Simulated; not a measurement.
# Ti2Sm2Ge2, PBE +U: a self-consistent calculation at fixed positions

Program: an electronic-structure code (development build), plane waves with its own PAW datasets. The cell is strained, with displaced atoms. It was generated, and needn't be a real material.

## Input

Lengths are in Å, energies in eV and positions fractional. Keys for the starting density, mixing and convergence are left out.

```yaml
crystal:
  lattice:
    - [4.005479, -0.029767, -0.047783]
    - [-0.029767, 3.84972, 0.020647]
    - [-0.090864, 0.039263, 7.598081]
  atoms:
    - { symbol: Ti, position: [0.748327, 0.239812, 0.992649], spin: 1.0 }
    - { symbol: Ti, position: [0.2201, 0.74977, 0.993334], spin: 1.0 }
    - { symbol: Sm, position: [0.25683, 0.265808, 0.662567], spin: 5.0 }
    - { symbol: Sm, position: [0.769063, 0.758225, 0.32555], spin: 5.0 }
    - { symbol: Ge, position: [0.261332, 0.276099, 0.303678] }
    - { symbol: Ge, position: [0.754806, 0.755191, 0.702352] }
kpoints:
  mp_grid: { grid: [5, 5, 3], shift: [0.0, 0.5, 0.0] }
magnetization:
  spin_polarized: true
scf:
  occupations: { method: methfessel_paxton, width: 0.0171 }
hamiltonian:
  pseudopotentials: { kind: paw }
  xc: pbe
  hubbard:
    sites:
      - { species: Sm, l: f, u_eff: 5.88 }
      - { species: Ti, l: d, u_eff: 6.5 }
    projectors: all-electron-ortho-atomic
basis:
  ecutwfc: 420
```

## Result

- Free energy: -30067.2405 eV per cell, -5011.2067 eV per atom (its zero depends on the PAW datasets)
- Energy extrapolated to zero smearing: -30067.2404 eV per cell
- Valence electrons: 84
- k-points at the start of the run: 38
- Spin: collinear
- Total spin moment of the cell: about 16.1 μB

Electrons near each atom are the smooth valence density's integral over a sphere (radii in Å: Ti 1.40, Sm 1.40, Ge 1.40). The spheres may overlap, only waves up to 11 Å⁻¹ are summed, and the values aren't ionic charges. The spin moments are the program's own, from other spheres that don't overlap.

| Atom | Electrons | Spin moment, μB |
|---|---|---|
| Ti 1 | 10.96 | 2.02 |
| Ti 2 | 10.96 | 2.02 |
| Sm 3 | 13.87 | 5.08 |
| Sm 4 | 13.86 | 5.09 |
| Ge 5 | 13.30 | -0.10 |
| Ge 6 | 13.31 | -0.11 |

Long-wave Fourier components of the smooth valence density, as its integral over the cell times exp(-iG·r), in electrons:

| h k l | d, Å | Re | Im |
|---|---|---|---|
| 0 0 1 | 7.596 | -0.40 | 0.60 |
| 1 0 0 | 4.004 | 1.95 | 0.08 |
| 0 1 0 | 3.849 | -1.42 | 0.20 |
| 0 0 2 | 3.798 | -11.6 | 1.40 |
| 1 0 -1 | 3.578 | 4.22 | 1.54 |
| 1 0 1 | 3.508 | -1.69 | 0.85 |
| 0 1 1 | 3.448 | -1.63 | 1.69 |
| 0 1 -1 | 3.419 | 4.15 | 0.24 |
| 1 -1 0 | 2.796 | 20.5 | -0.13 |
| 1 0 -2 | 2.789 | 3.64 | -1.92 |
| 1 1 0 | 2.755 | -19.8 | 6.93 |
| 1 0 2 | 2.724 | -1.30 | -0.68 |
| 0 1 2 | 2.717 | -0.88 | -1.53 |
| 0 1 -2 | 2.690 | 3.68 | -1.49 |

A later search on this cell and these settings reached a state 9.4 meV per atom lower, so the state above isn't the ground state. An open f shell has many self-consistent states, and a run often ends in a higher one.
